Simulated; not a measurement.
# Sc2OsC4, r2SCAN: a self-consistent calculation at fixed positions

Program: an electronic-structure code (development build), plane waves with its own PAW datasets. The cell is a crystal's, with a point defect. It was generated, and needn't be a real material.

## Input

Lengths are in Å, energies in eV and positions fractional. Keys for the starting density, mixing and convergence are left out.

```yaml
crystal:
  lattice:
    - [0.036053, 4.304873, 0.017943]
    - [3.17042, 0.026778, -0.004925]
    - [1.612383, 2.141076, -6.291503]
  atoms:
    - { symbol: Sc, position: [0.191856, 0.19382, 0.616616] }
    - { symbol: Sc, position: [0.805801, 0.806012, 0.380771] }
    - { symbol: Os, position: [0.00633, 0.508698, 0.998294] }
    - { symbol: C, position: [0.528914, 0.36254, 0.255807] }
    - { symbol: C, position: [0.208619, 0.370181, 0.25925] }
    - { symbol: C, position: [0.462717, 0.621429, 0.748875] }
    - { symbol: C, position: [0.788211, 0.630927, 0.741012] }
kpoints:
  mp_grid: { grid: [5, 6, 3], shift: [0.5, 0.0, 0.5] }
magnetization:
  spin_polarized: false
scf:
  occupations: { method: methfessel_paxton, width: 0.2852 }
  lower_state_search: "off"
hamiltonian:
  pseudopotentials: { kind: paw }
  xc: r2scan
total_charge: 2
basis:
  ecutwfc: 500
```

## Result

- Free energy: -16707.9356 eV per cell, -2386.8479 eV per atom (its zero depends on the PAW datasets)
- Energy extrapolated to zero smearing: -16707.9345 eV per cell
- Valence electrons: 52
- k-points at the start of the run: 46
- Spin: not polarised

Electrons near each atom are the smooth valence density's integral over a sphere (radii in Å: Sc 1.40, Os 1.40, C 1.06). The spheres may overlap, only waves up to 11 Å⁻¹ are summed, and the values aren't ionic charges.

| Atom | Electrons |
|---|---|
| Sc 1 | 9.70 |
| Sc 2 | 9.69 |
| Os 3 | 14.53 |
| C 4 | 4.02 |
| C 5 | 4.05 |
| C 6 | 4.02 |
| C 7 | 4.00 |

Long-wave Fourier components of the smooth valence density, as its integral over the cell times exp(-iG·r), in electrons:

| h k l | d, Å | Re | Im |
|---|---|---|---|
| 0 0 1 | 6.298 | -0.46 | 0.04 |
| 1 0 0 | 4.083 | 12.6 | -0.56 |
| 1 0 1 | 4.063 | 12.8 | -0.28 |
| 0 0 2 | 3.149 | 0.87 | 0.39 |
| 0 1 1 | 3.076 | -10.9 | 0.34 |
| 0 1 0 | 3.072 | -11.1 | 0.33 |
| 1 0 -1 | 3.018 | 1.18 | -0.45 |
| 1 0 2 | 2.993 | 1.36 | -0.46 |
| 1 1 1 | 2.573 | 7.51 | 0.95 |
| 0 1 2 | 2.534 | -11.3 | 0.10 |
| 1 -1 0 | 2.532 | 7.26 | -0.04 |
| 0 1 -1 | 2.526 | -11.0 | 0.72 |
| 1 1 0 | 2.384 | -14.7 | 0.79 |
| 1 1 2 | 2.380 | -14.1 | 0.18 |

This state isn't known to be the ground state.
